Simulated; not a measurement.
# C3NOH7, r2SCAN: a self-consistent calculation at fixed positions

Program: an electronic-structure code (development build), plane waves with its own PAW datasets. The system is an isolated atom, molecule or cluster in a periodic box.

## Input

Lengths are in Å, energies in eV and positions fractional. Keys for the starting density, mixing and convergence are left out.

```yaml
crystal:
  lattice:
    - [14.91945, 0.0, 0.0]
    - [0.0, 14.144458, 0.0]
    - [0.0, 0.0, 12.819081]
  atoms:
    - { symbol: C, position: [0.410214149, 0.444595097, 0.491755753] }
    - { symbol: C, position: [0.491771758, 0.509676335, 0.510872894] }
    - { symbol: C, position: [0.57309369, 0.46488925, 0.500270428] }
    - { symbol: "N", position: [0.645821566, 0.509793562, 0.530898165] }
    - { symbol: O, position: [0.648773926, 0.583190572, 0.443712108] }
    - { symbol: H, position: [0.389039633, 0.473078951, 0.408773428] }
    - { symbol: H, position: [0.351226074, 0.460170089, 0.538512742] }
    - { symbol: H, position: [0.425875685, 0.370470166, 0.4808553] }
    - { symbol: H, position: [0.484159665, 0.572371799, 0.543831739] }
    - { symbol: H, position: [0.570002511, 0.395728987, 0.468099436] }
    - { symbol: H, position: [0.629711462, 0.559181162, 0.591226572] }
    - { symbol: H, position: [0.609368492, 0.629529834, 0.462555615] }
kpoints:
  mp_grid: { grid: [1, 1, 1], shift: [0.0, 0.0, 0.0] }
magnetization:
  spin_polarized: false
scf:
  occupations: { method: gaussian, width: 0.0122 }
  lower_state_search: "off"
hamiltonian:
  pseudopotentials: { kind: paw }
  xc: r2scan
basis:
  ecutwfc: 500
```

## Result

- Free energy: -1816.2631 eV per cell, -151.3553 eV per atom (its zero depends on the PAW datasets)
- Energy extrapolated to zero smearing: -1816.2631 eV per cell
- Valence electrons: 30
- k-points at the start of the run: 1
- Spin: not polarised

Electrons near each atom are the smooth valence density's integral over a sphere (radii in Å: C 1.06, N 1.02, O 0.95, H 0.66). The spheres may overlap, only waves up to 11 Å⁻¹ are summed, and the values aren't ionic charges.

| Atom | Electrons |
|---|---|
| C 1 | 4.53 |
| C 2 | 4.63 |
| C 3 | 5.00 |
| N 4 | 5.48 |
| O 5 | 5.91 |
| H 6 | 0.78 |
| H 7 | 0.88 |
| H 8 | 0.88 |
| H 9 | 1.01 |
| H 10 | 0.91 |
| H 11 | 0.89 |
| H 12 | 1.22 |

Long-wave Fourier components of the smooth valence density, as its integral over the cell times exp(-iG·r), in electrons:

| h k l | d, Å | Re | Im |
|---|---|---|---|
| 1 0 0 | 14.919 | -22.6 | 8.04 |
| 0 1 0 | 14.145 | -27.3 | 1.03 |
| 0 0 1 | 12.819 | -28.3 | -1.19 |
| 1 1 0 | 10.265 | 16.7 | -7.21 |
| 1 -1 0 | 10.265 | 24.5 | -7.23 |
| 1 0 1 | 9.723 | 21.9 | -6.80 |
| 1 0 -1 | 9.723 | 20.8 | -8.18 |
| 0 1 1 | 9.498 | 26.4 | 0.00 |
| 0 1 -1 | 9.498 | 25.2 | -1.62 |
| 1 1 1 | 8.012 | -16.4 | 7.00 |
| 1 1 -1 | 8.012 | -15.4 | 6.23 |
| 1 -1 1 | 8.012 | -23.2 | 5.57 |
| 1 -1 -1 | 8.012 | -23.0 | 8.15 |
| 2 0 0 | 7.460 | 6.33 | -8.90 |

This state isn't known to be the ground state.
